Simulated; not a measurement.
# Cd2Ba4, a composed functional: a self-consistent calculation at fixed positions

Program: an electronic-structure code (development build), plane waves with its own PAW datasets. The cell is strained, with displaced atoms. It was generated, and needn't be a real material.

## Input

Lengths are in Å, energies in eV and positions fractional. Keys for the starting density, mixing and convergence are left out.

```yaml
crystal:
  lattice:
    - [-2.187614, 2.134424, 7.919791]
    - [4.096924, 0.037592, -0.088783]
    - [0.075185, 8.251912, 0.101451]
  atoms:
    - { symbol: Cd, position: [0.023877, 0.002263, 0.971017] }
    - { symbol: Cd, position: [0.010661, 0.940736, 0.493685] }
    - { symbol: Ba, position: [0.728813, 0.372748, 0.306669] }
    - { symbol: Ba, position: [0.751676, 0.335068, 0.821647] }
    - { symbol: Ba, position: [0.269315, 0.60241, 0.200965] }
    - { symbol: Ba, position: [0.223687, 0.701663, 0.683139] }
kpoints:
  mp_grid: { grid: [3, 5, 3], shift: [0.0, 0.5, 0.5] }
magnetization:
  spin_polarized: false
scf:
  occupations: { method: gaussian, width: 0.0319 }
  lower_state_search: "off"
hamiltonian:
  pseudopotentials: { kind: paw }
  xc: { exchange: r2scan, correlation: pbesol }
basis:
  ecutwfc: 500
```

## Result

- Free energy: -40452.4226 eV per cell, -6742.0704 eV per atom (its zero depends on the PAW datasets)
- Energy extrapolated to zero smearing: -40452.4205 eV per cell
- Valence electrons: 80
- k-points at the start of the run: 23
- Spin: not polarised

Electrons near each atom are the smooth valence density's integral over a sphere (radii in Å: Cd 1.40, Ba 1.40). The spheres may overlap, only waves up to 11 Å⁻¹ are summed, and the values aren't ionic charges.

| Atom | Electrons |
|---|---|
| Cd 1 | 18.79 |
| Cd 2 | 18.81 |
| Ba 3 | 7.35 |
| Ba 4 | 7.37 |
| Ba 5 | 7.36 |
| Ba 6 | 7.43 |

Long-wave Fourier components of the smooth valence density, as its integral over the cell times exp(-iG·r), in electrons:

| h k l | d, Å | Re | Im |
|---|---|---|---|
| 0 0 1 | 7.931 | -0.45 | 2.06 |
| 1 0 0 | 7.843 | 36.8 | -3.99 |
| 1 0 1 | 6.555 | -0.53 | 5.62 |
| 1 0 -1 | 4.936 | -1.07 | -5.04 |
| 1 0 2 | 4.013 | 17.8 | 3.44 |
| 1 -1 0 | 4.003 | 14.9 | -10.3 |
| 2 0 1 | 3.979 | 1.20 | 1.55 |
| 0 0 2 | 3.965 | 16.0 | 7.40 |
| 2 0 0 | 3.921 | 11.0 | -8.37 |
| 0 1 0 | 3.921 | 18.8 | 5.44 |
| 0 1 1 | 3.658 | -0.26 | -1.94 |
| 1 -1 1 | 3.635 | 3.45 | 4.97 |
| 1 -1 -1 | 3.514 | -0.45 | 6.06 |
| 0 1 -1 | 3.387 | 0.92 | -11.7 |

This state isn't known to be the ground state.
